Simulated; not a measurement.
# Si2N2Sm2, a composed functional +U: a self-consistent calculation at fixed positions

Program: an electronic-structure code (development build), plane waves with its own PAW datasets. The cell is a known structure type with other elements put in, then strained and with its atoms displaced. It was generated, and needn't be a real material.

## Input

Lengths are in Å, energies in eV and positions fractional. Keys for the starting density, mixing and convergence are left out.

```yaml
crystal:
  lattice:
    - [3.979706, 0.00427, 0.004978]
    - [-1.986155, 3.441315, -0.006572]
    - [0.0088, -0.008335, 7.03066]
  atoms:
    - { symbol: Si, position: [0.368665, 0.645343, 0.726647] }
    - { symbol: Si, position: [0.642446, 0.305731, 0.277445] }
    - { symbol: "N", position: [0.292878, 0.678208, 0.281949] }
    - { symbol: "N", position: [0.71763, 0.358548, 0.719456] }
    - { symbol: Sm, position: [0.051127, 0.954962, 0.997049] }
    - { symbol: Sm, position: [0.964119, 0.945891, 0.509167] }
kpoints:
  mp_grid: { grid: [5, 5, 3], shift: [0.0, 0.0, 0.0] }
magnetization:
  spin_polarized: false
scf:
  occupations: { method: fermi_dirac }
hamiltonian:
  pseudopotentials: { kind: paw }
  xc: { exchange: b88, correlation: lyp }
  hubbard:
    projectors: all-electron-ortho-atomic
    sites: [{ species: Sm, l: f, u: 7.81, j: 0.87 }]
basis:
  ecutwfc: 420
```

## Result

- Free energy: -18569.1045 eV per cell, -3094.8507 eV per atom (its zero depends on the PAW datasets)
- Energy extrapolated to zero smearing: -18569.0698 eV per cell
- Valence electrons: 50
- k-points at the start of the run: 38
- Spin: not polarised

Electrons near each atom are the smooth valence density's integral over a sphere (radii in Å: Si 1.40, N 1.02, Sm 1.40). The spheres may overlap, only waves up to 11 Å⁻¹ are summed, and the values aren't ionic charges.

| Atom | Electrons |
|---|---|
| Si 1 | 3.46 |
| Si 2 | 3.39 |
| N 3 | 4.63 |
| N 4 | 4.65 |
| Sm 5 | 13.92 |
| Sm 6 | 14.14 |

Eigenvalues of the Hubbard occupation matrices (for one spin):

- Sm 5 4f: 0.00 0.00 0.00 0.00 0.97 0.97 0.98
- Sm 6 4f: 0.00 0.00 0.00 0.00 0.93 0.94 0.98

Long-wave Fourier components of the smooth valence density, as its integral over the cell times exp(-iG·r), in electrons:

| h k l | d, Å | Re | Im |
|---|---|---|---|
| 0 0 1 | 7.031 | -2.83 | 1.09 |
| 0 0 2 | 3.515 | 10.3 | -0.66 |
| 1 0 0 | 3.449 | 15.3 | -0.80 |
| 0 1 0 | 3.443 | 13.3 | 6.38 |
| 1 -1 0 | 3.442 | 11.7 | -7.03 |
| 1 0 1 | 3.098 | -4.69 | -4.11 |
| 1 -1 1 | 3.096 | 2.39 | -2.62 |
| 0 1 -1 | 3.095 | -2.43 | -0.25 |
| 1 0 -1 | 3.095 | 5.34 | -5.75 |
| 0 1 1 | 3.090 | 4.55 | -0.86 |
| 1 -1 -1 | 3.088 | -3.34 | -5.52 |
| 1 -1 2 | 2.464 | 15.6 | -5.39 |
| 1 0 2 | 2.463 | 17.6 | -1.36 |
| 0 1 -2 | 2.463 | 18.1 | 4.38 |

This state isn't known to be the ground state.
